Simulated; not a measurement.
# Bi2C2O5, r2SCAN: a self-consistent calculation at fixed positions

Program: an electronic-structure code (development build), plane waves with its own PAW datasets. The cell is a crystal's, with a point defect. It was generated, and needn't be a real material.

## Input

Lengths are in Å, energies in eV and positions fractional. Keys for the starting density, mixing and convergence are left out.

```yaml
crystal:
  lattice:
    - [2.064318, -4.776716, -0.037917]
    - [2.178347, -1.912764, -4.353627]
    - [4.25995, 1.934563, 4.198518]
  atoms:
    - { symbol: Bi, position: [0.03506, 0.990374, 0.036471] }
    - { symbol: Bi, position: [0.49188, 0.039182, 0.496659] }
    - { symbol: C, position: [0.786261, 0.505121, 0.757067] }
    - { symbol: C, position: [0.267928, 0.493111, 0.266595] }
    - { symbol: O, position: [0.215483, 0.499419, 0.770446] }
    - { symbol: O, position: [0.230566, 0.061463, 0.792581] }
    - { symbol: O, position: [0.799786, 0.956448, 0.767674] }
    - { symbol: O, position: [0.760718, 0.99751, 0.230739] }
    - { symbol: O, position: [0.322358, 0.965947, 0.229844] }
kpoints:
  mp_grid: { grid: [4, 5, 3], shift: [0.5, 0.0, 0.5] }
magnetization:
  spin_polarized: false
scf:
  occupations: { method: fermi_dirac }
  lower_state_search: "off"
hamiltonian:
  pseudopotentials: { kind: paw }
  xc: r2scan
total_charge: -1
basis:
  ecutwfc: 500
```

## Result

- Free energy: -28133.7180 eV per cell, -3125.9687 eV per atom (its zero depends on the PAW datasets)
- Energy extrapolated to zero smearing: -28133.5873 eV per cell
- Valence electrons: 69
- k-points at the start of the run: 30
- Spin: not polarised

Electrons near each atom are the smooth valence density's integral over a sphere (radii in Å: Bi 1.40, C 1.06, O 0.95). The spheres may overlap, only waves up to 11 Å⁻¹ are summed, and the values aren't ionic charges.

| Atom | Electrons |
|---|---|
| Bi 1 | 13.54 |
| Bi 2 | 13.23 |
| C 3 | 2.91 |
| C 4 | 2.98 |
| O 5 | 5.69 |
| O 6 | 5.60 |
| O 7 | 5.60 |
| O 8 | 5.83 |
| O 9 | 5.93 |

Long-wave Fourier components of the smooth valence density, as its integral over the cell times exp(-iG·r), in electrons:

| h k l | d, Å | Re | Im |
|---|---|---|---|
| 0 0 1 | 5.652 | 3.70 | 2.55 |
| 1 1 0 | 4.386 | -3.85 | 6.04 |
| 1 0 0 | 4.373 | 1.47 | -7.74 |
| 0 1 -1 | 4.305 | 1.06 | 11.2 |
| 0 1 0 | 4.055 | 28.9 | -1.22 |
| 1 1 -1 | 3.978 | 18.5 | 0.17 |
| 1 0 1 | 3.906 | 18.9 | 1.47 |
| 1 0 -1 | 3.137 | 15.8 | -5.99 |
| 1 1 1 | 3.110 | 14.4 | -6.66 |
| 0 1 -2 | 3.019 | 5.25 | 1.84 |
| 0 0 2 | 2.826 | -10.3 | -0.23 |
| 0 1 1 | 2.771 | 3.47 | -4.54 |
| 1 1 -2 | 2.702 | 2.62 | -0.49 |
| 1 0 2 | 2.659 | -0.22 | -0.51 |

This state isn't known to be the ground state.
